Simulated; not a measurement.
# Sc4Ru4, r2SCAN: a self-consistent calculation at fixed positions

Program: an electronic-structure code (development build), plane waves with its own PAW datasets. The cell is strained, with displaced atoms. It was generated, and needn't be a real material.

## Input

Lengths are in Å, energies in eV and positions fractional. Keys for the starting density, mixing and convergence are left out.

```yaml
crystal:
  lattice:
    - [6.331475, 0.000634, -0.000175]
    - [0.000634, 6.331286, -0.000238]
    - [-8.8e-05, -0.000119, 3.165701]
  atoms:
    - { symbol: Sc, position: [0.261375, 0.246075, 0.523974] }
    - { symbol: Sc, position: [0.25656, 0.772824, 0.494979] }
    - { symbol: Sc, position: [0.765752, 0.262678, 0.53779] }
    - { symbol: Sc, position: [0.742529, 0.777905, 0.4998] }
    - { symbol: Ru, position: [0.007109, 0.005438, 0.966816] }
    - { symbol: Ru, position: [0.982313, 0.506413, 0.053471] }
    - { symbol: Ru, position: [0.514335, 0.017127, 0.984815] }
    - { symbol: Ru, position: [0.482484, 0.505773, 0.015789] }
kpoints:
  mp_grid: { grid: [3, 3, 6], shift: [0.5, 0.5, 0.0] }
magnetization:
  spin_polarized: false
scf:
  occupations: { method: fermi_dirac }
  lower_state_search: "off"
hamiltonian:
  pseudopotentials: { kind: paw }
  xc: r2scan
basis:
  ecutwfc: 500
```

## Result

- Free energy: -32129.1441 eV per cell, -4016.1430 eV per atom (its zero depends on the PAW datasets)
- Energy extrapolated to zero smearing: -32129.0396 eV per cell
- Valence electrons: 108
- k-points at the start of the run: 28
- Spin: not polarised

Electrons near each atom are the smooth valence density's integral over a sphere (radii in Å: Sc 1.40, Ru 1.40). The spheres may overlap, only waves up to 11 Å⁻¹ are summed, and the values aren't ionic charges.

| Atom | Electrons |
|---|---|
| Sc 1 | 9.95 |
| Sc 2 | 9.90 |
| Sc 3 | 9.99 |
| Sc 4 | 9.93 |
| Ru 5 | 15.34 |
| Ru 6 | 15.23 |
| Ru 7 | 15.38 |
| Ru 8 | 15.24 |

Long-wave Fourier components of the smooth valence density, as its integral over the cell times exp(-iG·r), in electrons:

| h k l | d, Å | Re | Im |
|---|---|---|---|
| 1 0 0 | 6.332 | -0.54 | 0.64 |
| 0 1 0 | 6.331 | 2.42 | -1.14 |
| 1 1 0 | 4.477 | 0.01 | -0.03 |
| 1 -1 0 | 4.476 | -0.19 | -0.07 |
| 2 0 0 | 3.166 | 13.7 | 3.96 |
| 0 0 1 | 3.166 | 13.5 | 1.10 |
| 0 2 0 | 3.166 | 14.7 | 0.48 |
| 2 1 0 | 2.832 | 0.35 | -7.20 |
| 1 2 0 | 2.832 | -0.89 | 1.81 |
| 0 1 -1 | 2.832 | -4.08 | -7.31 |
| 1 0 -1 | 2.832 | 0.22 | 1.47 |
| 1 0 1 | 2.831 | -0.68 | -0.50 |
| 0 1 1 | 2.831 | 1.58 | 5.91 |
| 2 -1 0 | 2.831 | -3.15 | -6.03 |

This state isn't known to be the ground state.
